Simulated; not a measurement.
# CePd3B, PBE: a self-consistent calculation at fixed positions

Program: an electronic-structure code (development build), plane waves with its own PAW datasets. The cell matches entry 1511029 of the Crystallography Open Database, at 1.008 times its volume per atom.

## Input

Lengths are in Å, energies in eV and positions fractional. Keys for the starting density, mixing and convergence are left out.

```yaml
crystal:
  lattice:
    - [4.21671457, 0.0, 0.0]
    - [0.0, 4.21671457, 0.0]
    - [0.0, 0.0, 4.21671457]
  atoms:
    - { symbol: Ce, position: [0.0, 0.0, 0.0] }
    - { symbol: Pd, position: [0.0, 0.5, 0.5] }
    - { symbol: Pd, position: [0.5, 0.0, 0.5] }
    - { symbol: Pd, position: [0.5, 0.5, 0.0] }
    - { symbol: B, position: [0.5, 0.5, 0.5] }
kpoints:
  mp_grid: { grid: [4, 4, 4], shift: [0.0, 0.0, 0.0] }
magnetization:
  spin_polarized: true
scf:
  occupations: { method: cold, width: 0.2489 }
hamiltonian:
  pseudopotentials: { kind: paw }
  xc: pbe
basis:
  ecutwfc: 420
```

## Result

- Free energy: -27652.0660 eV per cell, -5530.4132 eV per atom (its zero depends on the PAW datasets)
- Energy extrapolated to zero smearing: -27652.0590 eV per cell
- Valence electrons: 69
- k-points at the start of the run: 10
- Spin: collinear
- Total spin moment of the cell: about 0.5 μB

Electrons near each atom are the smooth valence density's integral over a sphere (radii in Å: Ce 1.40, Pd 1.40, B 1.15). The spheres may overlap, only waves up to 11 Å⁻¹ are summed, and the values aren't ionic charges. The spin moments are the program's own, from other spheres that don't overlap.

| Atom | Electrons | Spin moment, μB |
|---|---|---|
| Ce 1 | 9.45 | 0.59 |
| Pd 2 | 17.63 | -0.02 |
| Pd 3 | 17.63 | -0.02 |
| Pd 4 | 17.63 | -0.02 |
| B 5 | 3.28 | -0.01 |

Long-wave Fourier components of the smooth valence density, as its integral over the cell times exp(-iG·r), in electrons:

| h k l | d, Å | Re | Im |
|---|---|---|---|
| 0 0 1 | 4.217 | -9.17 | 0.00 |
| 0 1 0 | 4.217 | -9.17 | 0.00 |
| 1 0 0 | 4.217 | -9.17 | 0.00 |
| 0 1 1 | 2.982 | -5.75 | 0.00 |
| 0 1 -1 | 2.982 | -5.75 | 0.00 |
| 1 0 1 | 2.982 | -5.75 | 0.00 |
| 1 0 -1 | 2.982 | -5.75 | 0.00 |
| 1 1 0 | 2.982 | -5.75 | 0.00 |
| 1 -1 0 | 2.982 | -5.75 | 0.00 |
| 1 1 1 | 2.434 | 30.6 | 0.00 |
| 1 1 -1 | 2.434 | 30.6 | 0.00 |
| 1 -1 1 | 2.434 | 30.6 | 0.00 |
| 1 -1 -1 | 2.434 | 30.6 | 0.00 |
| 0 0 2 | 2.108 | 26.3 | 0.00 |

This state isn't known to be the ground state. An open f shell has many self-consistent states, and a run often ends in a higher one.
